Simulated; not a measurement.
# Na2S2F6, a composed functional: a self-consistent calculation at fixed positions

Program: an electronic-structure code (development build), plane waves with its own PAW datasets. The cell is a known structure type with other elements put in, at an estimated volume. It was generated, and needn't be a real material.

## Input

Lengths are in Å, energies in eV and positions fractional. Keys for the starting density, mixing and convergence are left out.

```yaml
crystal:
  lattice:
    - [3.238132, 0.0, 0.0]
    - [1.619066, -5.267663, 0.0]
    - [0.0, 0.0, -7.697392]
  atoms:
    - { symbol: Na, position: [0.7457, 0.5086, 0.75] }
    - { symbol: Na, position: [0.2543, 0.4914, 0.25] }
    - { symbol: S, position: [0.0, 0.0, 0.0] }
    - { symbol: S, position: [0.0, 0.0, 0.5] }
    - { symbol: F, position: [0.0842, 0.8316, 0.75] }
    - { symbol: F, position: [0.9158, 0.1684, 0.25] }
    - { symbol: F, position: [0.6278, 0.7444, 0.0563] }
    - { symbol: F, position: [0.3722, 0.2556, 0.5563] }
    - { symbol: F, position: [0.3722, 0.2556, 0.9437] }
    - { symbol: F, position: [0.6278, 0.7444, 0.4437] }
kpoints:
  mp_grid: { grid: [6, 4, 3], shift: [0.0, 0.0, 0.0] }
magnetization:
  spin_polarized: false
scf:
  occupations: { method: fermi_dirac }
  lower_state_search: "off"
hamiltonian:
  pseudopotentials: { kind: paw }
  xc: { exchange: rpbe, correlation: none }
basis:
  ecutwfc: 420
```

## Result

- Free energy: -9539.3287 eV per cell, -953.9329 eV per atom (its zero depends on the PAW datasets)
- Energy extrapolated to zero smearing: -9539.2199 eV per cell
- Valence electrons: 72
- k-points at the start of the run: 28
- Spin: not polarised

Electrons near each atom are the smooth valence density's integral over a sphere (radii in Å: Na 1.40, S 1.32, F 0.96). The spheres may overlap, only waves up to 11 Å⁻¹ are summed, and the values aren't ionic charges.

| Atom | Electrons |
|---|---|
| Na 1 | 8.25 |
| Na 2 | 8.25 |
| S 3 | 4.92 |
| S 4 | 4.92 |
| F 5 | 6.65 |
| F 6 | 6.65 |
| F 7 | 6.63 |
| F 8 | 6.63 |
| F 9 | 6.63 |
| F 10 | 6.63 |

Long-wave Fourier components of the smooth valence density, as its integral over the cell times exp(-iG·r), in electrons:

| h k l | d, Å | Re | Im |
|---|---|---|---|
| 0 1 0 | 5.268 | -1.56 | 0.00 |
| 0 1 1 | 4.347 | -3.03 | 0.00 |
| 0 1 -1 | 4.347 | 3.03 | 0.00 |
| 0 0 2 | 3.849 | -1.61 | 0.00 |
| 0 1 2 | 3.108 | 12.3 | 0.00 |
| 0 1 -2 | 3.108 | 12.3 | 0.00 |
| 1 0 0 | 3.095 | -0.94 | 0.00 |
| 1 1 0 | 3.095 | -0.94 | 0.00 |
| 1 0 1 | 2.872 | -2.39 | 0.00 |
| 1 0 -1 | 2.872 | 2.39 | 0.00 |
| 1 1 1 | 2.872 | 2.39 | 0.00 |
| 1 1 -1 | 2.872 | -2.39 | 0.00 |
| 0 2 0 | 2.634 | -9.31 | 0.00 |
| 0 2 1 | 2.492 | -7.29 | 0.00 |

This state isn't known to be the ground state.
